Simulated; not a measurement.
# Cr2Al4O8, a composed functional: a self-consistent calculation at fixed positions

Program: an electronic-structure code (development build), plane waves with its own PAW datasets. The cell is a known structure type with other elements put in, at an estimated volume. It was generated, and needn't be a real material.

## Input

Lengths are in Å, energies in eV and positions fractional. Keys for the starting density, mixing and convergence are left out.

```yaml
crystal:
  lattice:
    - [0.0, 4.06238783, 4.06238783]
    - [4.06238783, 0.0, 4.06238783]
    - [4.06238783, 4.06238783, 0.0]
  atoms:
    - { symbol: Cr, position: [0.125, 0.125, 0.125] }
    - { symbol: Cr, position: [0.875, 0.875, 0.875] }
    - { symbol: Al, position: [0.5, 0.5, 0.5] }
    - { symbol: Al, position: [0.0, 0.5, 0.5] }
    - { symbol: Al, position: [0.5, 0.5, 0.0] }
    - { symbol: Al, position: [0.5, 0.0, 0.5] }
    - { symbol: O, position: [0.2635, 0.2635, 0.2635] }
    - { symbol: O, position: [0.2905, 0.7365, 0.7365] }
    - { symbol: O, position: [0.2635, 0.2635, 0.7095] }
    - { symbol: O, position: [0.7365, 0.2905, 0.7365] }
    - { symbol: O, position: [0.7095, 0.2635, 0.2635] }
    - { symbol: O, position: [0.7365, 0.7365, 0.7365] }
    - { symbol: O, position: [0.2635, 0.7095, 0.2635] }
    - { symbol: O, position: [0.7365, 0.7365, 0.2905] }
kpoints:
  mp_grid: { grid: [4, 4, 4], shift: [0.0, 0.0, 0.0] }
magnetization:
  spin_polarized: false
scf:
  occupations: { method: fermi_dirac }
  lower_state_search: "off"
hamiltonian:
  pseudopotentials: { kind: paw }
  xc: { exchange: r2scan, correlation: pbe }
basis:
  ecutwfc: 500
```

## Result

- Free energy: -13489.2370 eV per cell, -963.5169 eV per atom (its zero depends on the PAW datasets)
- Energy extrapolated to zero smearing: -13489.2237 eV per cell
- Valence electrons: 88
- k-points at the start of the run: 8
- Spin: not polarised

Electrons near each atom are the smooth valence density's integral over a sphere (radii in Å: Cr 1.40, Al 1.40, O 0.95). The spheres may overlap, only waves up to 11 Å⁻¹ are summed, and the values aren't ionic charges.

| Atom | Electrons |
|---|---|
| Cr 1 | 13.94 |
| Cr 2 | 13.94 |
| Al 3 | 3.68 |
| Al 4 | 3.68 |
| Al 5 | 3.68 |
| Al 6 | 3.68 |
| O 7 | 5.92 |
| O 8 | 5.92 |
| O 9 | 5.92 |
| O 10 | 5.92 |
| O 11 | 5.92 |
| O 12 | 5.92 |
| O 13 | 5.92 |
| O 14 | 5.92 |

Long-wave Fourier components of the smooth valence density, as its integral over the cell times exp(-iG·r), in electrons:

| h k l | d, Å | Re | Im |
|---|---|---|---|
| 0 0 1 | 4.691 | 8.03 | 0.00 |
| 0 1 0 | 4.691 | 8.03 | 0.00 |
| 1 0 0 | 4.691 | 8.03 | 0.00 |
| 1 1 1 | 4.691 | -8.03 | 0.00 |
| 0 1 -1 | 2.873 | 19.4 | 0.00 |
| 1 0 -1 | 2.873 | 19.4 | 0.00 |
| 1 1 2 | 2.873 | -19.4 | 0.00 |
| 1 -1 0 | 2.873 | 19.4 | 0.00 |
| 1 2 1 | 2.873 | -19.4 | 0.00 |
| 2 1 1 | 2.873 | -19.4 | 0.00 |
| 0 1 2 | 2.450 | -10.5 | 0.00 |
| 0 2 1 | 2.450 | -10.5 | 0.00 |
| 1 0 2 | 2.450 | -10.5 | 0.00 |
| 1 1 -1 | 2.450 | 10.5 | 0.00 |

This state isn't known to be the ground state.
